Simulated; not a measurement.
# I6Rb2Hf, r2SCAN: a self-consistent calculation at fixed positions

Program: an electronic-structure code (development build), plane waves with its own PAW datasets. The cell is a crystal's, with a point defect. It was generated, and needn't be a real material.

## Input

Lengths are in Å, energies in eV and positions fractional. Keys for the starting density, mixing and convergence are left out.

```yaml
crystal:
  lattice:
    - [-0.007126, 5.826588, 5.820573]
    - [5.819245, -0.004996, 5.818443]
    - [5.818529, 5.823742, -0.00428]
  atoms:
    - { symbol: I, position: [0.770273, 0.24032, 0.233005] }
    - { symbol: I, position: [0.256489, 0.719328, 0.267201] }
    - { symbol: I, position: [0.230225, 0.74665, 0.757853] }
    - { symbol: I, position: [0.74012, 0.244579, 0.773831] }
    - { symbol: Rb, position: [0.279755, 0.245615, 0.737962] }
    - { symbol: I, position: [0.766086, 0.748731, 0.248861] }
    - { symbol: Hf, position: [0.981919, 0.98968, 0.021529] }
    - { symbol: Rb, position: [0.217377, 0.276033, 0.254169] }
    - { symbol: I, position: [0.754849, 0.766132, 0.76154] }
kpoints:
  mp_grid: { grid: [3, 3, 3], shift: [0.0, 0.0, 0.0] }
magnetization:
  spin_polarized: false
scf:
  occupations: { method: methfessel_paxton, width: 0.0114 }
  lower_state_search: "off"
hamiltonian:
  pseudopotentials: { kind: paw }
  xc: r2scan
basis:
  ecutwfc: 500
```

## Result

- Free energy: -67465.8258 eV per cell, -7496.2029 eV per atom (its zero depends on the PAW datasets)
- Energy extrapolated to zero smearing: -67465.8258 eV per cell
- Valence electrons: 146
- k-points at the start of the run: 14
- Spin: not polarised

Electrons near each atom are the smooth valence density's integral over a sphere (radii in Å: I 1.40, Rb 1.40, Hf 1.40). The spheres may overlap, only waves up to 11 Å⁻¹ are summed, and the values aren't ionic charges.

| Atom | Electrons |
|---|---|
| I 1 | 15.15 |
| I 2 | 15.10 |
| I 3 | 15.10 |
| I 4 | 15.12 |
| Rb 5 | 7.44 |
| I 6 | 15.13 |
| Hf 7 | 23.81 |
| Rb 8 | 7.44 |
| I 9 | 15.09 |

Long-wave Fourier components of the smooth valence density, as its integral over the cell times exp(-iG·r), in electrons:

| h k l | d, Å | Re | Im |
|---|---|---|---|
| 1 0 0 | 6.729 | 27.7 | 18.9 |
| 0 1 0 | 6.726 | 22.0 | 17.6 |
| 0 0 1 | 6.725 | 26.7 | -2.96 |
| 1 1 1 | 6.719 | 21.6 | 1.01 |
| 1 0 1 | 5.828 | 22.4 | 1.88 |
| 0 1 1 | 5.822 | 22.6 | 0.70 |
| 1 1 0 | 5.822 | 37.6 | 12.9 |
| 1 -1 0 | 4.122 | 6.23 | 5.15 |
| 0 1 -1 | 4.119 | 20.6 | -2.54 |
| 1 0 -1 | 4.119 | 20.2 | 14.1 |
| 2 1 1 | 4.118 | 19.8 | 6.93 |
| 1 1 2 | 4.116 | 6.25 | -5.49 |
| 1 2 1 | 4.114 | 19.5 | -1.09 |
| 1 -1 1 | 3.515 | 24.0 | -1.91 |

This state isn't known to be the ground state.
